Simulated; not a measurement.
# Ti2Ca2Si2O10, PBE: a self-consistent calculation at fixed positions

Program: an electronic-structure code (development build), plane waves with its own PAW datasets. The cell matches entry 9001842 of the Crystallography Open Database, at 1.015 times its volume per atom.

## Input

Lengths are in Å, energies in eV and positions fractional. Keys for the starting density, mixing and convergence are left out.

```yaml
crystal:
  lattice:
    - [-7.07728715, 0.0, 0.0]
    - [-1.31665177, -4.37927555, 3.00953282]
    - [-1.31665177, 4.37927555, 3.00953282]
  atoms:
    - { symbol: Ti, position: [0.5, 0.5, 0.5] }
    - { symbol: Ti, position: [0.0, 0.5, 0.5] }
    - { symbol: Ca, position: [0.75, 0.83316, 0.16684] }
    - { symbol: Ca, position: [0.25, 0.16684, 0.83316] }
    - { symbol: Si, position: [0.25, 0.8172, 0.1828] }
    - { symbol: Si, position: [0.75, 0.1828, 0.8172] }
    - { symbol: O, position: [0.25, 0.4256, 0.5744] }
    - { symbol: O, position: [0.75, 0.5744, 0.4256] }
    - { symbol: O, position: [0.0873, 0.1167, 0.2501] }
    - { symbol: O, position: [0.4127, 0.7499, 0.8833] }
    - { symbol: O, position: [0.9127, 0.8833, 0.7499] }
    - { symbol: O, position: [0.5873, 0.2501, 0.1167] }
    - { symbol: O, position: [0.6202, 0.1844, 0.6054] }
    - { symbol: O, position: [0.8798, 0.3946, 0.8156] }
    - { symbol: O, position: [0.3798, 0.8156, 0.3946] }
    - { symbol: O, position: [0.1202, 0.6054, 0.1844] }
kpoints:
  mp_grid: { grid: [3, 4, 4], shift: [0.5, 0.0, 0.0] }
magnetization:
  spin_polarized: true
scf:
  occupations: { method: fermi_dirac, width: 0.1089 }
hamiltonian:
  pseudopotentials: { kind: paw }
  xc: pbe
basis:
  ecutwfc: 420
```

## Result

- Free energy: -15602.9487 eV per cell, -975.1843 eV per atom (its zero depends on the PAW datasets)
- Energy extrapolated to zero smearing: -15602.9487 eV per cell
- Valence electrons: 112
- k-points at the start of the run: 17
- Spin: collinear, with every site's spin moment under 0.01 μB

Electrons near each atom are the smooth valence density's integral over a sphere (radii in Å: Ti 1.40, Ca 1.40, Si 1.40, O 0.95). The spheres may overlap, only waves up to 11 Å⁻¹ are summed, and the values aren't ionic charges.

| Atom | Electrons |
|---|---|
| Ti 1 | 11.85 |
| Ti 2 | 11.85 |
| Ca 3 | 8.53 |
| Ca 4 | 8.53 |
| Si 5 | 7.01 |
| Si 6 | 7.01 |
| O 7 | 5.77 |
| O 8 | 5.77 |
| O 9 | 5.84 |
| O 10 | 5.84 |
| O 11 | 5.84 |
| O 12 | 5.84 |
| O 13 | 5.84 |
| O 14 | 5.84 |
| O 15 | 5.84 |
| O 16 | 5.84 |

Long-wave Fourier components of the smooth valence density, as its integral over the cell times exp(-iG·r), in electrons:

| h k l | d, Å | Re | Im |
|---|---|---|---|
| 0 0 1 | 4.961 | -15.4 | 0.00 |
| 0 1 0 | 4.961 | -15.4 | 0.00 |
| 1 0 1 | 4.774 | 3.22 | 0.00 |
| 1 1 0 | 4.774 | -3.22 | 0.00 |
| 0 1 -1 | 4.379 | 10.0 | 0.00 |
| 1 1 -1 | 3.629 | 0.30 | 0.00 |
| 1 -1 1 | 3.629 | -0.30 | 0.00 |
| 1 0 -1 | 3.431 | 1.36 | 0.00 |
| 1 -1 0 | 3.431 | -1.36 | 0.00 |
| 2 0 1 | 3.249 | -27.5 | 0.00 |
| 2 1 0 | 3.249 | -27.5 | 0.00 |
| 2 0 0 | 3.242 | 1.00 | 0.00 |
| 0 1 1 | 3.010 | 28.8 | 0.00 |
| 2 1 1 | 2.847 | -7.26 | 0.00 |

This state isn't known to be the ground state.
